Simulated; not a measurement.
# SrNiO3, a composed functional: a self-consistent calculation at fixed positions

Program: an electronic-structure code (development build), plane waves with its own PAW datasets. The cell is a known structure type with other elements put in, at an estimated volume. It was generated, and needn't be a real material.

## Input

Lengths are in Å, energies in eV and positions fractional. Keys for the starting density, mixing and convergence are left out.

```yaml
crystal:
  lattice:
    - [3.875328, 0.0, 0.0]
    - [0.0, 3.875328, 0.0]
    - [0.0, 0.0, 3.875328]
  atoms:
    - { symbol: Sr, position: [0.0, 0.0, 0.0] }
    - { symbol: Ni, position: [0.5, 0.5, 0.5], spin: 2.0 }
    - { symbol: O, position: [0.0, 0.5, 0.5] }
    - { symbol: O, position: [0.5, 0.0, 0.5] }
    - { symbol: O, position: [0.5, 0.5, 0.0] }
kpoints:
  mp_grid: { grid: [5, 5, 5], shift: [0, 0, 0] }
magnetization:
  spin_polarized: true
scf:
  occupations: { method: fermi_dirac, width: 0.0405 }
hamiltonian:
  pseudopotentials: { kind: paw }
  xc: { preset: r2scan0, exx: 0.34 }
basis:
  ecutwfc: 500
```

## Result

- Free energy: -11101.1691 eV per cell, -2220.2338 eV per atom (its zero depends on the PAW datasets)
- Energy extrapolated to zero smearing: -11101.1685 eV per cell
- Valence electrons: 46
- k-points at the start of the run: 10
- Spin: collinear
- Total spin moment of the cell: about 0.0 μB

Electrons near each atom are the smooth valence density's integral over a sphere (radii in Å: Sr 1.40, Ni 1.38, O 0.95). The spheres may overlap, only waves up to 11 Å⁻¹ are summed, and the values aren't ionic charges. The spin moments are the program's own, from other spheres that don't overlap.

| Atom | Electrons | Spin moment, μB |
|---|---|---|
| Sr 1 | 8.00 | 0.02 |
| Ni 2 | 18.32 | 1.39 |
| O 3 | 5.64 | -0.47 |
| O 4 | 5.64 | -0.47 |
| O 5 | 5.64 | -0.47 |

Long-wave Fourier components of the smooth valence density, as the integral over the cell of the density times exp(-iG·r), in electrons:

| h k l | d, Å | Re | Im |
|---|---|---|---|
| 0 0 1 | 3.875 | -13.8 | 0.00 |
| 0 1 0 | 3.875 | -13.8 | 0.00 |
| 1 0 0 | 3.875 | -13.8 | 0.00 |
| 0 1 1 | 2.740 | 12.6 | 0.00 |
| 0 1 -1 | 2.740 | 12.6 | 0.00 |
| 1 0 1 | 2.740 | 12.6 | 0.00 |
| 1 0 -1 | 2.740 | 12.6 | 0.00 |
| 1 1 0 | 2.740 | 12.6 | 0.00 |
| 1 -1 0 | 2.740 | 12.6 | 0.00 |
| 1 1 1 | 2.237 | 2.02 | 0.00 |
| 1 1 -1 | 2.237 | 2.02 | 0.00 |
| 1 -1 1 | 2.237 | 2.02 | 0.00 |
| 1 -1 -1 | 2.237 | 2.02 | 0.00 |
| 0 0 2 | 1.938 | 20.9 | 0.00 |

This state isn't known to be the ground state.
